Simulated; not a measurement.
# AlNTa3, Hartree-Fock: a self-consistent calculation at fixed positions

Program: an electronic-structure code (development build), plane waves with its own PAW datasets. The cell is a known structure type with other elements put in, at an estimated volume. It was generated, and needn't be a real material.

## Input

Lengths are in Å, energies in eV and positions fractional. Keys for the starting density, mixing and convergence are left out.

```yaml
crystal:
  lattice:
    - [4.138777, 0.0, 0.0]
    - [0.0, 4.138777, 0.0]
    - [0.0, 0.0, 4.138777]
  atoms:
    - { symbol: Al, position: [0.0, 0.0, 0.0] }
    - { symbol: "N", position: [0.5, 0.5, 0.5] }
    - { symbol: Ta, position: [0.5, 0.5, 0.0] }
    - { symbol: Ta, position: [0.0, 0.5, 0.5] }
    - { symbol: Ta, position: [0.5, 0.0, 0.5] }
kpoints:
  mp_grid: { grid: [3, 3, 3], shift: [0, 0, 0] }
magnetization:
  spin_polarized: false
scf:
  occupations: { method: fermi_dirac }
hamiltonian:
  pseudopotentials: { kind: paw }
  xc: hf
basis:
  ecutwfc: 420
```

## Result

The hybrid ran on the mesh above. Its free energy and density were then corrected to a 4×4×4 mesh, by adding the change that a PBE run showed between the two meshes.

- Free energy: -30317.5262 eV per cell, -6063.5052 eV per atom (its zero depends on the PAW datasets)
- Valence electrons: 47
- k-points at the start of the run: 4
- Spin: not polarised

Electrons near each atom are the smooth valence density's integral over a sphere (radii in Å: Al 1.40, N 1.02, Ta 1.40). The spheres may overlap, only waves up to 11 Å⁻¹ are summed, and the values aren't ionic charges.

| Atom | Electrons |
|---|---|
| Al 1 | 2.35 |
| N 2 | 5.52 |
| Ta 3 | 11.57 |
| Ta 4 | 11.57 |
| Ta 5 | 11.57 |

Long-wave Fourier components of the smooth valence density, as its integral over the cell times exp(-iG·r), in electrons:

| h k l | d, Å | Re | Im |
|---|---|---|---|
| 0 0 1 | 4.139 | -11.6 | 0.00 |
| 0 1 0 | 4.139 | -11.6 | 0.00 |
| 1 0 0 | 4.139 | -11.6 | 0.00 |
| 0 1 1 | 2.927 | -2.52 | 0.00 |
| 0 1 -1 | 2.927 | -2.52 | 0.00 |
| 1 0 1 | 2.927 | -2.52 | 0.00 |
| 1 0 -1 | 2.927 | -2.52 | 0.00 |
| 1 1 0 | 2.927 | -2.52 | 0.00 |
| 1 -1 0 | 2.927 | -2.52 | 0.00 |
| 1 1 1 | 2.389 | 11.3 | 0.00 |
| 1 1 -1 | 2.389 | 11.3 | 0.00 |
| 1 -1 1 | 2.389 | 11.3 | 0.00 |
| 1 -1 -1 | 2.389 | 11.3 | 0.00 |
| 0 0 2 | 2.069 | 13.0 | 0.00 |

This state isn't known to be the ground state.
